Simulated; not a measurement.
# CsSbF6, a composed functional: a self-consistent calculation at fixed positions

Program: an electronic-structure code (development build), plane waves with its own PAW datasets. The cell is a known structure type with other elements put in, at an estimated volume, with no exact symmetry. It was generated, and needn't be a real material.

## Input

Lengths are in Å, energies in eV and positions fractional. Keys for the starting density, mixing and convergence are left out.

```yaml
crystal:
  lattice:
    - [3.99743284, 2.33691234, 2.69836945]
    - [-4.14694673, 2.391074, 2.86806941]
    - [-0.02785149, -4.58530336, 2.6649931]
  atoms:
    - { symbol: Cs, position: [0.515324, 0.517423, 0.50684] }
    - { symbol: Sb, position: [0.012226, 0.019565, 0.990721] }
    - { symbol: F, position: [0.175202, 0.285924, 0.912089] }
    - { symbol: F, position: [0.917575, 0.205921, 0.323775] }
    - { symbol: F, position: [0.294445, 0.901433, 0.200384] }
    - { symbol: F, position: [0.780832, 0.73447, 0.107882] }
    - { symbol: F, position: [0.076362, 0.801085, 0.724075] }
    - { symbol: F, position: [0.733312, 0.097105, 0.82764] }
kpoints:
  mp_grid: { grid: [4, 3, 4], shift: [0.0, 0.0, 0.0] }
magnetization:
  spin_polarized: false
scf:
  occupations: { method: fermi_dirac }
  lower_state_search: "off"
hamiltonian:
  pseudopotentials: { kind: paw }
  xc: { exchange: r2scan, correlation: pbe }
basis:
  ecutwfc: 500
```

## Result

- Free energy: -17046.6579 eV per cell, -2130.8322 eV per atom (its zero depends on the PAW datasets)
- Energy extrapolated to zero smearing: -17046.6579 eV per cell
- Valence electrons: 66
- k-points at the start of the run: 26
- Spin: not polarised

Electrons near each atom are the smooth valence density's integral over a sphere (radii in Å: Cs 1.40, Sb 1.40, F 0.96). The spheres may overlap, only waves up to 11 Å⁻¹ are summed, and the values aren't ionic charges.

| Atom | Electrons |
|---|---|
| Cs 1 | 6.69 |
| Sb 2 | 14.48 |
| F 3 | 6.86 |
| F 4 | 6.71 |
| F 5 | 6.73 |
| F 6 | 6.71 |
| F 7 | 6.80 |
| F 8 | 6.88 |

Long-wave Fourier components of the smooth valence density, as its integral over the cell times exp(-iG·r), in electrons:

| h k l | d, Å | Re | Im |
|---|---|---|---|
| 0 1 0 | 5.505 | 18.2 | -0.60 |
| 1 0 0 | 5.274 | 19.0 | 0.81 |
| 0 0 1 | 5.220 | 17.5 | 0.26 |
| 1 -1 0 | 4.069 | 14.5 | 3.47 |
| 0 1 -1 | 4.046 | 13.7 | -0.97 |
| 1 0 -1 | 4.004 | 12.9 | -3.71 |
| 1 1 0 | 3.592 | 15.2 | -4.08 |
| 0 1 1 | 3.573 | 17.2 | -0.65 |
| 1 0 1 | 3.473 | 13.7 | 1.73 |
| 1 1 -1 | 3.239 | 11.5 | -2.41 |
| 1 -1 -1 | 3.237 | 10.8 | 0.71 |
| 1 -1 1 | 3.182 | 11.5 | 2.39 |
| 0 2 0 | 2.752 | -4.76 | -0.81 |
| 1 1 1 | 2.741 | -17.9 | 2.02 |

This state isn't known to be the ground state.
